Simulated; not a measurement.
# Mn2Pd4Sb2, PBEsol: a self-consistent calculation at fixed positions

Program: an electronic-structure code (development build), plane waves with its own PAW datasets. The cell is disordered. It was generated, and needn't be a real material.

## Input

Lengths are in Å, energies in eV and positions fractional. Keys for the starting density, mixing and convergence are left out.

```yaml
crystal:
  lattice:
    - [6.240925, -0.634941, -0.576827]
    - [0.89657, 4.862362, 0.16818]
    - [-0.016888, 0.335329, 4.515053]
  atoms:
    - { symbol: Mn, position: [0.19566, 0.235167, 0.0209] }
    - { symbol: Mn, position: [0.552426, 0.405671, 0.753862] }
    - { symbol: Pd, position: [0.794132, 0.787421, 0.59297] }
    - { symbol: Pd, position: [0.846053, 0.525478, 0.135153] }
    - { symbol: Pd, position: [0.824455, 0.036361, 0.065464] }
    - { symbol: Pd, position: [0.46546, 0.787195, 0.111484] }
    - { symbol: Sb, position: [0.338984, 0.019604, 0.566175] }
    - { symbol: Sb, position: [0.195099, 0.562183, 0.448093] }
kpoints:
  mp_grid: { grid: [3, 4, 4], shift: [0.5, 0.0, 0.0] }
magnetization:
  spin_polarized: false
scf:
  occupations: { method: fermi_dirac }
  lower_state_search: "off"
hamiltonian:
  pseudopotentials: { kind: paw }
  xc: pbesol
basis:
  ecutwfc: 420
```

## Result

- Free energy: -48175.0569 eV per cell, -6021.8821 eV per atom (its zero depends on the PAW datasets)
- Energy extrapolated to zero smearing: -48174.8175 eV per cell
- Valence electrons: 132
- k-points at the start of the run: 26
- Spin: not polarised

Electrons near each atom are the smooth valence density's integral over a sphere (radii in Å: Mn 1.40, Pd 1.40, Sb 1.40). The spheres may overlap, only waves up to 11 Å⁻¹ are summed, and the values aren't ionic charges.

| Atom | Electrons |
|---|---|
| Mn 1 | 14.51 |
| Mn 2 | 14.52 |
| Pd 3 | 17.37 |
| Pd 4 | 17.64 |
| Pd 5 | 17.47 |
| Pd 6 | 17.52 |
| Sb 7 | 13.47 |
| Sb 8 | 13.47 |

Long-wave Fourier components of the smooth valence density, as the integral over the cell of the density times exp(-iG·r), in electrons:

| h k l | d, Å | Re | Im |
|---|---|---|---|
| 1 0 0 | 6.242 | -5.70 | 8.18 |
| 0 1 0 | 4.900 | -1.85 | 11.4 |
| 0 0 1 | 4.474 | 13.5 | -6.36 |
| 1 1 0 | 4.033 | -18.8 | -6.00 |
| 1 0 -1 | 3.845 | 3.50 | 24.6 |
| 1 -1 0 | 3.697 | 12.0 | 4.26 |
| 0 1 1 | 3.511 | 11.5 | -14.3 |
| 1 0 1 | 3.458 | 2.00 | -1.02 |
| 0 1 -1 | 3.130 | -4.34 | -16.3 |
| 2 0 0 | 3.121 | -21.5 | 21.5 |
| 1 -1 -1 | 3.091 | -13.1 | -2.51 |
| 1 1 1 | 3.029 | -5.63 | -10.9 |
| 1 1 -1 | 2.962 | 16.4 | -23.6 |
| 2 1 0 | 2.745 | -23.3 | 20.0 |

This state isn't known to be the ground state. Spin polarisation was switched off, and a magnetic state may lie much lower.
